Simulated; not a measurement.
# Ag2Al2S4, revPBE: a self-consistent calculation at fixed positions

Program: an electronic-structure code (development build), plane waves with its own PAW datasets. The cell is a slab in vacuum. It was generated, and needn't be a real material.

## Input

Lengths are in Å, energies in eV and positions fractional. Keys for the starting density, mixing and convergence are left out.

```yaml
crystal:
  lattice:
    - [6.512551, 0.0, 0.0]
    - [2.434598, 5.144775, 0.0]
    - [0.0, 0.0, 16.362133]
  atoms:
    - { symbol: Ag, position: [0.436251, 0.778596, 0.288347] }
    - { symbol: Ag, position: [0.588038, 0.697229, 0.057856] }
    - { symbol: Al, position: [0.202644, 0.400227, 0.138989] }
    - { symbol: Al, position: [0.838058, 0.088192, 0.196111] }
    - { symbol: S, position: [0.926446, 0.272744, 0.114688] }
    - { symbol: S, position: [0.268464, 0.557688, 0.020014] }
    - { symbol: S, position: [0.110922, 0.683716, 0.230626] }
    - { symbol: S, position: [0.530514, 0.043349, 0.168667] }
kpoints:
  mp_grid: { grid: [3, 4, 1], shift: [0.5, 0.5, 0.0] }
magnetization:
  spin_polarized: false
scf:
  occupations: { method: fermi_dirac }
  lower_state_search: "off"
hamiltonian:
  pseudopotentials: { kind: paw }
  xc: revpbe
basis:
  ecutwfc: 420
```

## Result

- Free energy: -19891.7228 eV per cell, -2486.4654 eV per atom (its zero depends on the PAW datasets)
- Energy extrapolated to zero smearing: -19891.6930 eV per cell
- Valence electrons: 68
- k-points at the start of the run: 6
- Spin: not polarised

Electrons near each atom are the smooth valence density's integral over a sphere (radii in Å: Ag 1.40, Al 1.40, S 1.32). The spheres may overlap, only waves up to 11 Å⁻¹ are summed, and the values aren't ionic charges.

| Atom | Electrons |
|---|---|
| Ag 1 | 17.84 |
| Ag 2 | 17.90 |
| Al 3 | 2.67 |
| Al 4 | 2.75 |
| S 5 | 5.60 |
| S 6 | 5.24 |
| S 7 | 5.51 |
| S 8 | 5.47 |

Long-wave Fourier components of the smooth valence density, as its integral over the cell times exp(-iG·r), in electrons:

| h k l | d, Å | Re | Im |
|---|---|---|---|
| 0 0 1 | 16.362 | 29.7 | -45.0 |
| 0 0 2 | 8.181 | -6.71 | -20.0 |
| 1 0 0 | 5.887 | -25.5 | -3.10 |
| 1 0 1 | 5.539 | -12.7 | 22.2 |
| 1 0 -1 | 5.539 | -3.55 | -10.4 |
| 0 0 3 | 5.454 | 10.9 | -3.27 |
| 0 1 0 | 5.145 | -4.90 | 29.8 |
| 1 1 0 | 5.104 | 0.93 | -23.6 |
| 0 1 1 | 4.908 | 11.0 | 5.63 |
| 0 1 -1 | 4.908 | -28.5 | 9.83 |
| 1 1 1 | 4.872 | -18.6 | -9.13 |
| 1 1 -1 | 4.872 | 12.7 | -6.35 |
| 1 0 2 | 4.778 | 9.96 | 9.77 |
| 1 0 -2 | 4.778 | -7.55 | 8.80 |

This state isn't known to be the ground state.
